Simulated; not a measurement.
# C3B6Tb3Ni6, PBE: a self-consistent calculation at fixed positions

Program: an electronic-structure code (development build), plane waves with its own PAW datasets. The cell is a slab in vacuum. It was generated, and needn't be a real material.

## Input

Lengths are in Å, energies in eV and positions fractional. Keys for the starting density, mixing and convergence are left out.

```yaml
crystal:
  lattice:
    - [3.527272, 0.0, 0.0]
    - [-0.110002, 3.508944, 0.0]
    - [0.0, 0.0, 26.146431]
  atoms:
    - { symbol: C, position: [0.05946, 0.075937, 0.025567] }
    - { symbol: C, position: [0.614727, 0.561095, 0.231789] }
    - { symbol: C, position: [0.091608, 0.99962, 0.434476] }
    - { symbol: B, position: [0.591703, 0.553221, 0.177838] }
    - { symbol: B, position: [0.071818, 0.048251, 0.381072] }
    - { symbol: B, position: [0.656401, 0.490767, 0.583289] }
    - { symbol: B, position: [0.081305, 0.069558, 0.086807] }
    - { symbol: B, position: [0.603827, 0.519166, 0.288137] }
    - { symbol: B, position: [0.112081, 0.040809, 0.495012] }
    - { symbol: Tb, position: [0.55097, 0.573431, 0.026873] }
    - { symbol: Tb, position: [0.079795, 0.068747, 0.231946] }
    - { symbol: Tb, position: [0.584514, 0.544325, 0.433798] }
    - { symbol: Ni, position: [0.048554, 0.569922, 0.130676] }
    - { symbol: Ni, position: [0.58583, 0.043598, 0.334896] }
    - { symbol: Ni, position: [0.13815, 0.513782, 0.540933] }
    - { symbol: Ni, position: [0.585664, 0.044838, 0.129775] }
    - { symbol: Ni, position: [0.099679, 0.536823, 0.336587] }
    - { symbol: Ni, position: [0.613666, 0.969011, 0.539904] }
kpoints:
  mp_grid: { grid: [5, 5, 1], shift: [0.5, 0.0, 0.0] }
magnetization:
  spin_polarized: false
scf:
  occupations: { method: fermi_dirac }
  lower_state_search: "off"
hamiltonian:
  pseudopotentials: { kind: paw }
  xc: pbe
basis:
  ecutwfc: 420
```

## Result

- Free energy: -66546.7859 eV per cell, -3697.0437 eV per atom (its zero depends on the PAW datasets)
- Energy extrapolated to zero smearing: -66545.5777 eV per cell
- Valence electrons: 195
- k-points at the start of the run: 13
- Spin: not polarised

Electrons near each atom are the smooth valence density's integral over a sphere (radii in Å: C 1.06, B 1.15, Tb 1.40, Ni 1.38). The spheres may overlap, only waves up to 11 Å⁻¹ are summed, and the values aren't ionic charges.

| Atom | Electrons |
|---|---|
| C 1 | 3.78 |
| C 2 | 4.38 |
| C 3 | 4.28 |
| B 4 | 3.50 |
| B 5 | 3.55 |
| B 6 | 2.53 |
| B 7 | 3.16 |
| B 8 | 3.33 |
| B 9 | 3.13 |
| Tb 10 | 16.96 |
| Tb 11 | 17.05 |
| Tb 12 | 17.04 |
| Ni 13 | 18.12 |
| Ni 14 | 18.09 |
| Ni 15 | 18.09 |
| Ni 16 | 18.11 |
| Ni 17 | 18.09 |
| Ni 18 | 18.07 |

Long-wave Fourier components of the smooth valence density, as its integral over the cell times exp(-iG·r), in electrons:

| h k l | d, Å | Re | Im |
|---|---|---|---|
| 0 0 1 | 26.146 | -29.0 | -91.3 |
| 0 0 2 | 13.073 | 27.7 | -20.3 |
| 0 0 3 | 8.716 | -14.5 | -9.92 |
| 0 0 4 | 6.537 | -3.70 | -39.0 |
| 0 0 5 | 5.229 | -11.2 | 41.4 |
| 0 0 6 | 4.358 | 19.4 | -19.1 |
| 0 0 7 | 3.735 | 23.8 | 12.6 |
| 1 0 0 | 3.526 | -9.39 | 4.77 |
| 0 1 0 | 3.509 | -9.13 | 8.24 |
| 1 0 1 | 3.494 | 1.99 | -2.31 |
| 1 0 -1 | 3.494 | 1.40 | 6.45 |
| 0 1 1 | 3.478 | -0.54 | -5.03 |
| 0 1 -1 | 3.478 | 3.68 | 2.70 |
| 1 0 2 | 3.404 | -20.2 | 2.04 |

This state isn't known to be the ground state.
